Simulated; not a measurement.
# IYBi2O4, PBE: a self-consistent calculation at fixed positions

Program: an electronic-structure code (development build), plane waves with its own PAW datasets. The cell is a known structure type with other elements put in, then strained and with its atoms displaced. It was generated, and needn't be a real material.

## Input

Lengths are in Å, energies in eV and positions fractional. Keys for the starting density, mixing and convergence are left out.

```yaml
crystal:
  lattice:
    - [4.042602, -0.014768, -0.023469]
    - [-0.014768, 4.055367, 0.005959]
    - [-0.055207, 0.014018, 9.492004]
  atoms:
    - { symbol: I, position: [0.985097, 0.032414, 0.490625] }
    - { symbol: "Y", position: [0.085934, 0.002971, 0.986152] }
    - { symbol: Bi, position: [0.476401, 0.488222, 0.714545] }
    - { symbol: Bi, position: [0.526226, 0.475642, 0.26561] }
    - { symbol: O, position: [0.577456, 0.03559, 0.872949] }
    - { symbol: O, position: [0.023641, 0.457887, 0.825473] }
    - { symbol: O, position: [0.476816, 0.012372, 0.177695] }
    - { symbol: O, position: [0.003824, 0.484064, 0.170717] }
kpoints:
  mp_grid: { grid: [5, 5, 2], shift: [0.0, 0.5, 0.5] }
magnetization:
  spin_polarized: false
scf:
  occupations: { method: fermi_dirac, width: 0.1285 }
  lower_state_search: "off"
hamiltonian:
  pseudopotentials: { kind: paw }
  xc: pbe
basis:
  ecutwfc: 420
```

## Result

- Free energy: -38427.9629 eV per cell, -4803.4954 eV per atom (its zero depends on the PAW datasets)
- Energy extrapolated to zero smearing: -38427.9621 eV per cell
- Valence electrons: 82
- k-points at the start of the run: 25
- Spin: not polarised

Electrons near each atom are the smooth valence density's integral over a sphere (radii in Å: I 1.40, Y 1.40, Bi 1.40, O 0.95). The spheres may overlap, only waves up to 11 Å⁻¹ are summed, and the values aren't ionic charges.

| Atom | Electrons |
|---|---|
| I 1 | 15.12 |
| Y 2 | 8.76 |
| Bi 3 | 12.60 |
| Bi 4 | 12.84 |
| O 5 | 5.61 |
| O 6 | 5.64 |
| O 7 | 5.68 |
| O 8 | 5.64 |

Long-wave Fourier components of the smooth valence density, as the integral over the cell of the density times exp(-iG·r), in electrons:

| h k l | d, Å | Re | Im |
|---|---|---|---|
| 0 0 1 | 9.492 | 1.68 | -1.44 |
| 0 0 2 | 4.746 | -9.53 | 1.31 |
| 0 1 0 | 4.055 | -0.65 | -8.39 |
| 1 0 0 | 4.042 | -0.83 | -1.38 |
| 1 0 -1 | 3.735 | -5.29 | -4.63 |
| 0 1 1 | 3.733 | -0.72 | -0.18 |
| 0 1 -1 | 3.725 | -1.35 | 1.67 |
| 1 0 1 | 3.704 | -2.46 | -2.03 |
| 0 0 3 | 3.164 | -14.8 | 4.90 |
| 1 0 -2 | 3.095 | 30.1 | -4.34 |
| 0 1 2 | 3.087 | 34.2 | 5.74 |
| 0 1 -2 | 3.079 | 31.0 | -4.36 |
| 1 0 2 | 3.060 | 24.7 | 1.97 |
| 1 -1 0 | 2.873 | 11.2 | 1.06 |

This state isn't known to be the ground state.
